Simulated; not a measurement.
# Ga2Ca2, a composed functional: a self-consistent calculation at fixed positions

Program: an electronic-structure code (development build), plane waves with its own PAW datasets. The cell is a known structure type with other elements put in, at an estimated volume. It was generated, and needn't be a real material.

## Input

Lengths are in Å, energies in eV and positions fractional. Keys for the starting density, mixing and convergence are left out.

```yaml
crystal:
  lattice:
    - [0.0, 3.629978, 3.629978]
    - [3.629978, 0.0, 3.629978]
    - [3.629978, 3.629978, 0.0]
  atoms:
    - { symbol: Ga, position: [0.0, 0.0, 0.0] }
    - { symbol: Ga, position: [0.25, 0.25, 0.25] }
    - { symbol: Ca, position: [0.5, 0.5, 0.5] }
    - { symbol: Ca, position: [0.75, 0.75, 0.75] }
kpoints:
  mp_grid: { grid: [3, 3, 3], shift: [0, 0, 0] }
magnetization:
  spin_polarized: false
scf:
  occupations: { method: gaussian, width: 0.0107 }
hamiltonian:
  pseudopotentials: { kind: paw }
  xc: { preset: r2scan0, exx: 0.193 }
basis:
  ecutwfc: 500
```

## Result

The hybrid ran on the mesh above. Its free energy and density were then corrected to a 4×4×4 mesh, by adding the change that an r2SCAN run showed between the two meshes.

- Free energy: -11222.1517 eV per cell, -2805.5379 eV per atom (its zero depends on the PAW datasets)
- Valence electrons: 46
- k-points at the start of the run: 4
- Spin: not polarised

Electrons near each atom are the smooth valence density's integral over a sphere (radii in Å: Ga 1.40, Ca 1.40). The spheres may overlap, only waves up to 11 Å⁻¹ are summed, and the values aren't ionic charges.

| Atom | Electrons |
|---|---|
| Ga 1 | 11.87 |
| Ga 2 | 11.87 |
| Ca 3 | 8.49 |
| Ca 4 | 8.49 |

Long-wave Fourier components of the smooth valence density, as its integral over the cell times exp(-iG·r), in electrons:

| h k l | d, Å | Re | Im |
|---|---|---|---|
| 0 0 1 | 4.191 | 3.66 | -3.66 |
| 0 1 0 | 4.191 | 3.66 | -3.66 |
| 1 0 0 | 4.191 | 3.66 | -3.66 |
| 1 1 1 | 4.191 | 3.66 | 3.66 |
| 0 1 -1 | 2.567 | 26.1 | 0.00 |
| 1 0 -1 | 2.567 | 26.1 | 0.00 |
| 1 1 2 | 2.567 | 26.1 | 0.00 |
| 1 2 1 | 2.567 | 26.1 | 0.00 |
| 1 -1 0 | 2.567 | 26.1 | 0.00 |
| 2 1 1 | 2.567 | 26.1 | 0.00 |
| 0 1 2 | 2.189 | 3.29 | 3.29 |
| 0 2 1 | 2.189 | 3.29 | 3.29 |
| 1 0 2 | 2.189 | 3.29 | 3.29 |
| 1 1 -1 | 2.189 | 3.29 | -3.29 |

This state isn't known to be the ground state.
